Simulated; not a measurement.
# Ti6C4Al2, PBE: a self-consistent calculation at fixed positions

Program: an electronic-structure code (development build), plane waves with its own PAW datasets. The cell is strained, with displaced atoms. It was generated, and needn't be a real material.

## Input

Lengths are in Å, energies in eV and positions fractional. Keys for the starting density, mixing and convergence are left out.

```yaml
crystal:
  lattice:
    - [1.527226, 2.5456, 0.116281]
    - [-1.584978, 2.578943, 0.079374]
    - [0.22502, 0.688727, 19.231656]
  atoms:
    - { symbol: Ti, position: [0.017751, 0.990761, 0.00589] }
    - { symbol: Ti, position: [0.022182, 0.966672, 0.497954] }
    - { symbol: C, position: [0.327854, 0.343087, 0.565724] }
    - { symbol: C, position: [0.641868, 0.663249, 0.069833] }
    - { symbol: C, position: [0.296059, 0.315145, 0.932062] }
    - { symbol: C, position: [0.680983, 0.674117, 0.43006] }
    - { symbol: Ti, position: [0.358395, 0.334737, 0.132131] }
    - { symbol: Ti, position: [0.6607, 0.709323, 0.627179] }
    - { symbol: Ti, position: [0.295794, 0.339989, 0.372975] }
    - { symbol: Ti, position: [0.623775, 0.710233, 0.87188] }
    - { symbol: Al, position: [0.984176, 0.001251, 0.252211] }
    - { symbol: Al, position: [0.026762, 0.964899, 0.750273] }
kpoints:
  mp_grid: { grid: [7, 7, 1], shift: [0.0, 0.5, 0.0] }
magnetization:
  spin_polarized: false
scf:
  occupations: { method: fermi_dirac }
  lower_state_search: "off"
hamiltonian:
  pseudopotentials: { kind: paw }
  xc: pbe
basis:
  ecutwfc: 420
```

## Result

- Free energy: -17084.4390 eV per cell, -1423.7032 eV per atom (its zero depends on the PAW datasets)
- Energy extrapolated to zero smearing: -17084.3531 eV per cell
- Valence electrons: 94
- k-points at the start of the run: 25
- Spin: not polarised

Electrons near each atom are the smooth valence density's integral over a sphere (radii in Å: Ti 1.40, C 1.06, Al 1.40). The spheres may overlap, only waves up to 11 Å⁻¹ are summed, and the values aren't ionic charges.

| Atom | Electrons |
|---|---|
| Ti 1 | 11.53 |
| Ti 2 | 11.54 |
| C 3 | 3.96 |
| C 4 | 4.04 |
| C 5 | 3.94 |
| C 6 | 4.04 |
| Ti 7 | 11.35 |
| Ti 8 | 11.26 |
| Ti 9 | 11.44 |
| Ti 10 | 11.29 |
| Al 11 | 2.09 |
| Al 12 | 2.07 |

Long-wave Fourier components of the smooth valence density, as its integral over the cell times exp(-iG·r), in electrons:

| h k l | d, Å | Re | Im |
|---|---|---|---|
| 0 0 1 | 19.187 | -0.39 | -0.92 |
| 0 0 2 | 9.594 | 25.4 | -0.35 |
| 0 0 3 | 6.396 | -0.90 | -1.11 |
| 0 0 4 | 4.797 | -17.9 | -0.05 |
| 0 0 5 | 3.837 | 0.94 | -1.22 |
| 0 0 6 | 3.198 | 9.17 | -1.47 |
| 0 0 7 | 2.741 | 0.78 | -2.73 |
| 0 1 0 | 2.686 | -0.57 | 3.36 |
| 0 1 1 | 2.666 | -13.7 | 1.20 |
| 0 1 -1 | 2.653 | 14.7 | -3.54 |
| 1 0 0 | 2.631 | -4.31 | -3.20 |
| 1 0 1 | 2.627 | -14.6 | -1.45 |
| 0 1 2 | 2.598 | 10.1 | 1.65 |
| 1 0 -1 | 2.586 | 9.82 | 1.56 |

This state isn't known to be the ground state.
